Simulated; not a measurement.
# Ti2S5HgBa2, RPBE: a self-consistent calculation at fixed positions

Program: an electronic-structure code (development build), plane waves with its own PAW datasets. The cell is a crystal's, with a point defect. It was generated, and needn't be a real material.

## Input

Lengths are in Å, energies in eV and positions fractional. Keys for the starting density, mixing and convergence are left out.

```yaml
crystal:
  lattice:
    - [6.934835, -0.172893, 0.058705]
    - [-3.617147, 5.745368, 0.075598]
    - [0.050381, 0.104002, 5.705307]
  atoms:
    - { symbol: Ti, position: [0.003531, 0.998787, 0.998414] }
    - { symbol: Ti, position: [0.990124, 0.98829, 0.506706] }
    - { symbol: S, position: [0.166759, 0.326245, 0.252191] }
    - { symbol: S, position: [0.846285, 0.169925, 0.750963] }
    - { symbol: S, position: [0.67768, 0.844305, 0.246139] }
    - { symbol: S, position: [0.841949, 0.677503, 0.747017] }
    - { symbol: Hg, position: [0.156032, 0.82305, 0.246331] }
    - { symbol: S, position: [0.326861, 0.169879, 0.7286] }
    - { symbol: Ba, position: [0.339487, 0.669804, 0.749422] }
    - { symbol: Ba, position: [0.665911, 0.320036, 0.242432] }
kpoints:
  mp_grid: { grid: [3, 3, 3], shift: [0.0, 0.0, 0.0] }
magnetization:
  spin_polarized: false
scf:
  occupations: { method: methfessel_paxton, width: 0.0264 }
  lower_state_search: "off"
hamiltonian:
  pseudopotentials: { kind: paw }
  xc: rpbe
basis:
  ecutwfc: 420
```

## Result

- Free energy: -35294.2000 eV per cell, -3529.4200 eV per atom (its zero depends on the PAW datasets)
- Energy extrapolated to zero smearing: -35294.1999 eV per cell
- Valence electrons: 94
- k-points at the start of the run: 14
- Spin: not polarised

Electrons near each atom are the smooth valence density's integral over a sphere (radii in Å: Ti 1.40, S 1.32, Hg 1.40, Ba 1.40). The spheres may overlap, only waves up to 11 Å⁻¹ are summed, and the values aren't ionic charges.

| Atom | Electrons |
|---|---|
| Ti 1 | 11.45 |
| Ti 2 | 11.56 |
| S 3 | 5.43 |
| S 4 | 5.41 |
| S 5 | 5.46 |
| S 6 | 5.52 |
| Hg 7 | 18.82 |
| S 8 | 5.44 |
| Ba 9 | 7.34 |
| Ba 10 | 7.35 |

Long-wave Fourier components of the smooth valence density, as its integral over the cell times exp(-iG·r), in electrons:

| h k l | d, Å | Re | Im |
|---|---|---|---|
| 1 -1 0 | 6.047 | 12.6 | -10.7 |
| 1 0 0 | 5.774 | 26.2 | -9.94 |
| 0 0 1 | 5.702 | 0.06 | -11.9 |
| 0 1 0 | 5.651 | 24.6 | 11.6 |
| 1 -1 -1 | 4.156 | 11.8 | -6.92 |
| 1 -1 1 | 4.141 | -13.1 | 6.66 |
| 1 0 1 | 4.129 | -6.35 | -6.12 |
| 0 1 1 | 4.091 | 7.33 | -4.93 |
| 1 0 -1 | 3.988 | 6.93 | 5.54 |
| 0 1 -1 | 3.940 | -7.47 | 4.85 |
| 2 -1 0 | 3.463 | 7.59 | -1.51 |
| 1 -2 0 | 3.384 | 7.24 | -0.23 |
| 1 1 0 | 3.240 | 27.2 | 3.10 |
| 2 -2 0 | 3.024 | -1.26 | 8.26 |

This state isn't known to be the ground state.
